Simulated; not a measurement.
# SPH, r2SCAN: a self-consistent calculation at fixed positions

Program: an electronic-structure code (development build), plane waves with its own PAW datasets. The system is an isolated atom, molecule or cluster in a periodic box.

## Input

Lengths are in Å, energies in eV and positions fractional. Keys for the starting density, mixing and convergence are left out.

```yaml
crystal:
  lattice:
    - [10.319251, 0.0, 0.0]
    - [0.0, 9.097873, 0.0]
    - [0.0, 0.0, 9.11602]
  atoms:
    - { symbol: S, position: [0.494218561, 0.574039894, 0.449094489] }
    - { symbol: P, position: [0.612349538, 0.425960106, 0.562109384], spin: 2.0 }
    - { symbol: H, position: [0.387650462, 0.492863808, 0.437890616] }
kpoints:
  mp_grid: { grid: [1, 1, 1], shift: [0.0, 0.0, 0.0] }
magnetization:
  spin_polarized: true
scf:
  occupations: { method: gaussian, width: 0.1179 }
hamiltonian:
  pseudopotentials: { kind: paw }
  xc: r2scan
basis:
  ecutwfc: 500
```

## Result

- Free energy: -1679.0481 eV per cell, -559.6827 eV per atom (its zero depends on the PAW datasets)
- Energy extrapolated to zero smearing: -1679.0481 eV per cell
- Valence electrons: 12
- k-points at the start of the run: 1
- Spin: collinear
- Total spin moment of the cell: about 2.0 μB

Electrons near each atom are the smooth valence density's integral over a sphere (radii in Å: S 1.32, P 1.39, H 0.66). The spheres may overlap, only waves up to 11 Å⁻¹ are summed, and the values aren't ionic charges. The spin moments are the program's own, from other spheres that don't overlap.

| Atom | Electrons | Spin moment, μB |
|---|---|---|
| S 1 | 5.58 | 0.03 |
| P 2 | 4.20 | 0.61 |
| H 3 | 0.77 | 0.03 |

Long-wave Fourier components of the smooth valence density, as its integral over the cell times exp(-iG·r), in electrons:

| h k l | d, Å | Re | Im |
|---|---|---|---|
| 1 0 0 | 10.319 | -9.81 | 2.21 |
| 0 0 1 | 9.116 | -10.1 | -0.36 |
| 0 1 0 | 9.098 | -9.77 | 0.46 |
| 1 0 1 | 6.832 | 7.08 | -1.08 |
| 1 0 -1 | 6.832 | 9.52 | -2.44 |
| 1 1 0 | 6.824 | 9.28 | -2.58 |
| 1 -1 0 | 6.824 | 6.71 | -0.77 |
| 0 1 1 | 6.440 | 9.59 | -0.10 |
| 0 1 -1 | 6.440 | 6.90 | -0.84 |
| 1 1 1 | 5.463 | -7.93 | 1.92 |
| 1 1 -1 | 5.463 | -7.75 | 2.39 |
| 1 -1 1 | 5.463 | -3.58 | -0.51 |
| 1 -1 -1 | 5.463 | -7.82 | 1.48 |
| 2 0 0 | 5.160 | 5.29 | -2.32 |

This state isn't known to be the ground state.
